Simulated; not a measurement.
# Pt2In4, PBE: a self-consistent calculation at fixed positions

Program: an electronic-structure code (development build), plane waves with its own PAW datasets. The cell is strained, with displaced atoms. It was generated, and needn't be a real material.

## Input

Lengths are in Å, energies in eV and positions fractional. Keys for the starting density, mixing and convergence are left out.

```yaml
crystal:
  lattice:
    - [-3.214888, -0.009258, 3.218151]
    - [3.217548, 0.018486, 3.220811]
    - [0.027744, 6.421838, 0.009227]
  atoms:
    - { symbol: Pt, position: [0.012852, 0.008294, 0.000403] }
    - { symbol: Pt, position: [0.51135, 0.494561, 0.494721] }
    - { symbol: In, position: [0.976017, 0.508171, 0.238703] }
    - { symbol: In, position: [0.490482, 0.020904, 0.7482] }
    - { symbol: In, position: [0.99019, 0.491496, 0.768796] }
    - { symbol: In, position: [0.48321, 0.019773, 0.253721] }
kpoints:
  mp_grid: { grid: [4, 4, 3], shift: [0.0, 0.5, 0.0] }
magnetization:
  spin_polarized: false
scf:
  occupations: { method: fermi_dirac }
  lower_state_search: "off"
hamiltonian:
  pseudopotentials: { kind: paw }
  xc: pbe
basis:
  ecutwfc: 420
```

## Result

- Free energy: -47439.9082 eV per cell, -7906.6514 eV per atom (its zero depends on the PAW datasets)
- Energy extrapolated to zero smearing: -47439.8524 eV per cell
- Valence electrons: 88
- k-points at the start of the run: 24
- Spin: not polarised

Electrons near each atom are the smooth valence density's integral over a sphere (radii in Å: Pt 1.40, In 1.40). The spheres may overlap, only waves up to 11 Å⁻¹ are summed, and the values aren't ionic charges.

| Atom | Electrons |
|---|---|
| Pt 1 | 17.14 |
| Pt 2 | 17.07 |
| In 3 | 11.54 |
| In 4 | 11.51 |
| In 5 | 11.53 |
| In 6 | 11.53 |

Long-wave Fourier components of the smooth valence density, as its integral over the cell times exp(-iG·r), in electrons:

| h k l | d, Å | Re | Im |
|---|---|---|---|
| 0 0 1 | 6.422 | 1.74 | -0.62 |
| 0 1 0 | 4.553 | -0.15 | -3.80 |
| 1 0 0 | 4.549 | -0.05 | 0.33 |
| 0 1 1 | 3.728 | 24.7 | 0.23 |
| 1 0 -1 | 3.719 | 27.2 | -2.22 |
| 1 0 1 | 3.705 | 28.0 | -1.39 |
| 0 1 -1 | 3.700 | 22.7 | -0.64 |
| 1 1 0 | 3.220 | -8.81 | -2.96 |
| 1 -1 0 | 3.216 | -8.35 | -6.58 |
| 0 0 2 | 3.211 | -8.52 | 1.64 |
| 1 -1 -1 | 2.886 | 0.65 | 1.33 |
| 1 1 1 | 2.881 | -1.50 | -1.51 |
| 1 1 -1 | 2.875 | -0.91 | -0.88 |
| 1 -1 1 | 2.866 | -2.77 | 0.24 |

This state isn't known to be the ground state.
